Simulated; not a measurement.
# Eu7S7, PBE +U: a self-consistent calculation at fixed positions

Program: an electronic-structure code (development build), plane waves with its own PAW datasets. The cell is a slab in vacuum. It was generated, and needn't be a real material.

## Input

Lengths are in Å, energies in eV and positions fractional. Keys for the starting density, mixing and convergence are left out.

```yaml
crystal:
  lattice:
    - [4.33632, 0.0, 0.0]
    - [2.164211, 3.75665, 0.0]
    - [0.0, 0.0, 40.468448]
  atoms:
    - { symbol: Eu, position: [0.885647, 0.929683, 0.01438], spin: 7.0 }
    - { symbol: Eu, position: [0.505878, 0.584475, 0.108876], spin: 7.0 }
    - { symbol: Eu, position: [0.257785, 0.173331, 0.204812], spin: 7.0 }
    - { symbol: Eu, position: [0.846004, 0.942425, 0.287111], spin: 7.0 }
    - { symbol: Eu, position: [0.652479, 0.611101, 0.364331], spin: 7.0 }
    - { symbol: Eu, position: [0.218166, 0.213185, 0.458505], spin: 7.0 }
    - { symbol: Eu, position: [0.903953, 0.933951, 0.544513], spin: 7.0 }
    - { symbol: S, position: [0.285137, 0.213967, 0.073394] }
    - { symbol: S, position: [0.947374, 0.936354, 0.160357] }
    - { symbol: S, position: [0.666526, 0.536361, 0.233024] }
    - { symbol: S, position: [0.329735, 0.233334, 0.333983] }
    - { symbol: S, position: [0.004662, 0.77434, 0.412659] }
    - { symbol: S, position: [0.661111, 0.54443, 0.503953] }
    - { symbol: S, position: [0.277288, 0.217549, 0.588445] }
kpoints:
  mp_grid: { grid: [5, 5, 1], shift: [0.0, 0.0, 0.0] }
magnetization:
  spin_polarized: true
scf:
  occupations: { method: fermi_dirac, width: 0.0147 }
hamiltonian:
  pseudopotentials: { kind: paw }
  xc: pbe
  hubbard:
    sites: [{ species: Eu, l: f, u_eff: 3.93 }]
    projectors: all-electron-ortho-atomic
basis:
  ecutwfc: 420
```

## Result

- Free energy: -67700.5789 eV per cell, -4835.7556 eV per atom (its zero depends on the PAW datasets)
- Energy extrapolated to zero smearing: -67700.5770 eV per cell
- Valence electrons: 161
- k-points at the start of the run: 13
- Spin: collinear
- Total spin moment of the cell: about 48.4 μB

Electrons near each atom are the smooth valence density's integral over a sphere (radii in Å: Eu 1.40, S 1.32). The spheres may overlap, only waves up to 11 Å⁻¹ are summed, and the values aren't ionic charges. The spin moments are the program's own, from other spheres that don't overlap.

| Atom | Electrons | Spin moment, μB |
|---|---|---|
| Eu 1 | 14.72 | 7.05 |
| Eu 2 | 14.84 | 6.75 |
| Eu 3 | 14.94 | 6.62 |
| Eu 4 | 14.82 | 6.84 |
| Eu 5 | 14.91 | 6.74 |
| Eu 6 | 14.81 | 6.82 |
| Eu 7 | 14.73 | 6.65 |
| S 8 | 5.32 | -0.05 |
| S 9 | 5.29 | -0.08 |
| S 10 | 5.42 | -0.07 |
| S 11 | 5.44 | -0.07 |
| S 12 | 5.31 | -0.07 |
| S 13 | 5.35 | -0.09 |
| S 14 | 5.05 | -0.58 |

Long-wave Fourier components of the smooth valence density, as its integral over the cell times exp(-iG·r), in electrons:

| h k l | d, Å | Re | Im |
|---|---|---|---|
| 0 0 1 | 40.468 | -23.0 | -76.0 |
| 0 0 2 | 20.234 | 20.7 | -11.5 |
| 0 0 3 | 13.489 | -8.03 | -4.59 |
| 0 0 4 | 10.117 | 11.9 | -18.9 |
| 0 0 5 | 8.094 | 3.15 | 4.93 |
| 0 0 6 | 6.745 | 4.04 | -13.6 |
| 0 0 7 | 5.781 | 4.10 | 0.01 |
| 0 0 8 | 5.059 | 1.19 | 10.8 |
| 0 0 9 | 4.497 | 29.4 | -4.17 |
| 0 0 10 | 4.047 | 10.1 | -0.91 |
| 1 0 0 | 3.757 | 8.31 | 7.64 |
| 0 1 0 | 3.757 | 19.6 | 1.52 |
| 1 1 0 | 3.754 | -4.14 | 4.32 |
| 1 0 1 | 3.741 | -4.75 | 6.37 |

This state isn't known to be the ground state.
